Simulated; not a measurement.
# Cs4Ga4H8, r2SCAN: a self-consistent calculation at fixed positions

Program: an electronic-structure code (development build), plane waves with its own PAW datasets. The cell is a known structure type with other elements put in, then strained and with its atoms displaced. It was generated, and needn't be a real material.

## Input

Lengths are in Å, energies in eV and positions fractional. Keys for the starting density, mixing and convergence are left out.

```yaml
crystal:
  lattice:
    - [7.235507, 0.025125, -0.144118]
    - [0.015114, 4.630148, 0.00117]
    - [-0.184587, 0.002492, 10.190916]
  atoms:
    - { symbol: Cs, position: [0.372131, 0.260158, 0.172457] }
    - { symbol: Cs, position: [0.113226, 0.783561, 0.676334] }
    - { symbol: Cs, position: [0.890238, 0.267666, 0.329579] }
    - { symbol: Cs, position: [0.635336, 0.72547, 0.83309] }
    - { symbol: Ga, position: [0.434914, 0.243603, 0.543174] }
    - { symbol: Ga, position: [0.054536, 0.748644, 0.037239] }
    - { symbol: Ga, position: [0.932907, 0.23142, 0.963767] }
    - { symbol: Ga, position: [0.558415, 0.791375, 0.459614] }
    - { symbol: H, position: [0.227542, 0.235556, 0.46521] }
    - { symbol: H, position: [0.284291, 0.753324, 0.974051] }
    - { symbol: H, position: [0.740419, 0.221485, 0.023722] }
    - { symbol: H, position: [0.787421, 0.751745, 0.525281] }
    - { symbol: H, position: [0.102219, 0.777066, 0.209735] }
    - { symbol: H, position: [0.386743, 0.247855, 0.71247] }
    - { symbol: H, position: [0.585065, 0.743176, 0.302802] }
    - { symbol: H, position: [0.903162, 0.256586, 0.80052] }
kpoints:
  mp_grid: { grid: [3, 4, 2], shift: [0.5, 0.0, 0.0] }
magnetization:
  spin_polarized: false
scf:
  occupations: { method: fermi_dirac }
  lower_state_search: "off"
hamiltonian:
  pseudopotentials: { kind: paw }
  xc: r2scan
total_charge: 2
basis:
  ecutwfc: 500
```

## Result

- Free energy: -38044.9743 eV per cell, -2377.8109 eV per atom (its zero depends on the PAW datasets)
- Energy extrapolated to zero smearing: -38044.8795 eV per cell
- Valence electrons: 94
- k-points at the start of the run: 14
- Spin: not polarised

Electrons near each atom are the smooth valence density's integral over a sphere (radii in Å: Cs 1.40, Ga 1.40, H 0.66). The spheres may overlap, only waves up to 11 Å⁻¹ are summed, and the values aren't ionic charges.

| Atom | Electrons |
|---|---|
| Cs 1 | 6.66 |
| Cs 2 | 6.66 |
| Cs 3 | 6.65 |
| Cs 4 | 6.66 |
| Ga 5 | 12.02 |
| Ga 6 | 11.99 |
| Ga 7 | 12.24 |
| Ga 8 | 12.05 |
| H 9 | 0.66 |
| H 10 | 0.62 |
| H 11 | 0.70 |
| H 12 | 0.63 |
| H 13 | 0.63 |
| H 14 | 0.62 |
| H 15 | 0.66 |
| H 16 | 0.65 |

Long-wave Fourier components of the smooth valence density, as its integral over the cell times exp(-iG·r), in electrons:

| h k l | d, Å | Re | Im |
|---|---|---|---|
| 0 0 1 | 10.185 | 0.56 | 0.11 |
| 1 0 0 | 7.232 | 1.43 | 0.32 |
| 1 0 -1 | 6.005 | 33.8 | 1.36 |
| 1 0 1 | 5.793 | 32.2 | 1.42 |
| 0 0 2 | 5.093 | 26.8 | 0.39 |
| 0 1 0 | 4.630 | 4.18 | -0.38 |
| 1 0 -2 | 4.240 | 18.9 | 1.00 |
| 0 1 1 | 4.216 | -6.86 | 1.13 |
| 0 1 -1 | 4.214 | 1.73 | -0.06 |
| 1 0 2 | 4.091 | -18.4 | 1.15 |
| 1 1 0 | 3.911 | -1.68 | 0.41 |
| 1 -1 0 | 3.887 | 0.07 | -0.45 |
| 1 1 -1 | 3.676 | 16.9 | -1.19 |
| 1 -1 -1 | 3.658 | -11.0 | -1.83 |

This state isn't known to be the ground state.
